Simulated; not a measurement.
# Li2O2CuCl, revPBE0: a self-consistent calculation at fixed positions

Program: an electronic-structure code (development build), plane waves with its own PAW datasets. The cell is a crystal's, with a point defect. It was generated, and needn't be a real material.

## Input

Lengths are in Å, energies in eV and positions fractional. Keys for the starting density, mixing and convergence are left out.

```yaml
crystal:
  lattice:
    - [-0.004435, 3.278609, 0.001825]
    - [4.152403, -0.005671, 0.005568]
    - [2.066838, 1.633473, -5.315041]
  atoms:
    - { symbol: Li, position: [0.703212, 0.711324, 0.574561] }
    - { symbol: Li, position: [0.274262, 0.275241, 0.438481] }
    - { symbol: O, position: [0.652664, 0.160909, 0.72235] }
    - { symbol: O, position: [0.355742, 0.845763, 0.283298] }
    - { symbol: Cu, position: [0.008996, 0.004027, 0.996207], spin: 1.0 }
    - { symbol: Cl, position: [0.386544, 0.607387, 0.97819] }
kpoints:
  mp_grid: { grid: [4, 3, 2], shift: [0, 0, 0] }
magnetization:
  spin_polarized: true
scf:
  occupations: { method: gaussian, width: 0.0336 }
hamiltonian:
  pseudopotentials: { kind: paw }
  xc: revpbe0
basis:
  ecutwfc: 420
```

## Result

The hybrid ran on the mesh above. Its free energy and density were then corrected to a 6×5×4 mesh, by adding the change that a revPBE run showed between the two meshes.

- Free energy: -9254.7089 eV per cell, -1542.4515 eV per atom (its zero depends on the PAW datasets)
- Valence electrons: 44
- k-points at the start of the run: 14
- Spin: collinear
- Total spin moment of the cell: about 2.0 μB

Electrons near each atom are the smooth valence density's integral over a sphere (radii in Å: Li 1.40, O 0.95, Cu 1.40, Cl 1.28). The spheres may overlap, only waves up to 11 Å⁻¹ are summed, and the values aren't ionic charges. The spin moments are the program's own, from other spheres that don't overlap.

| Atom | Electrons | Spin moment, μB |
|---|---|---|
| Li 1 | 2.97 | 0.01 |
| Li 2 | 2.79 | 0.00 |
| O 3 | 5.55 | 0.59 |
| O 4 | 5.56 | 0.44 |
| Cu 5 | 18.54 | 0.63 |
| Cl 6 | 6.43 | 0.24 |

Long-wave Fourier components of the smooth valence density, as its integral over the cell times exp(-iG·r), in electrons:

| h k l | d, Å | Re | Im |
|---|---|---|---|
| 0 0 1 | 5.319 | 16.2 | 1.35 |
| 0 1 0 | 3.872 | 17.0 | 2.40 |
| 0 1 1 | 3.865 | 18.2 | 1.98 |
| 1 0 0 | 3.134 | 5.54 | -3.26 |
| 1 0 1 | 3.132 | 5.27 | -3.02 |
| 0 1 -1 | 2.700 | 5.92 | 1.74 |
| 0 1 2 | 2.693 | 6.26 | 1.73 |
| 0 0 2 | 2.659 | 11.0 | 1.56 |
| 1 -1 0 | 2.577 | 9.48 | 2.36 |
| 1 1 1 | 2.570 | 11.6 | 0.56 |
| 1 0 -1 | 2.409 | 19.8 | -2.15 |
| 1 0 2 | 2.406 | 20.2 | -2.46 |
| 1 -1 1 | 2.320 | 11.5 | 2.03 |
| 1 -1 -1 | 2.318 | 11.4 | 1.05 |

This state isn't known to be the ground state.
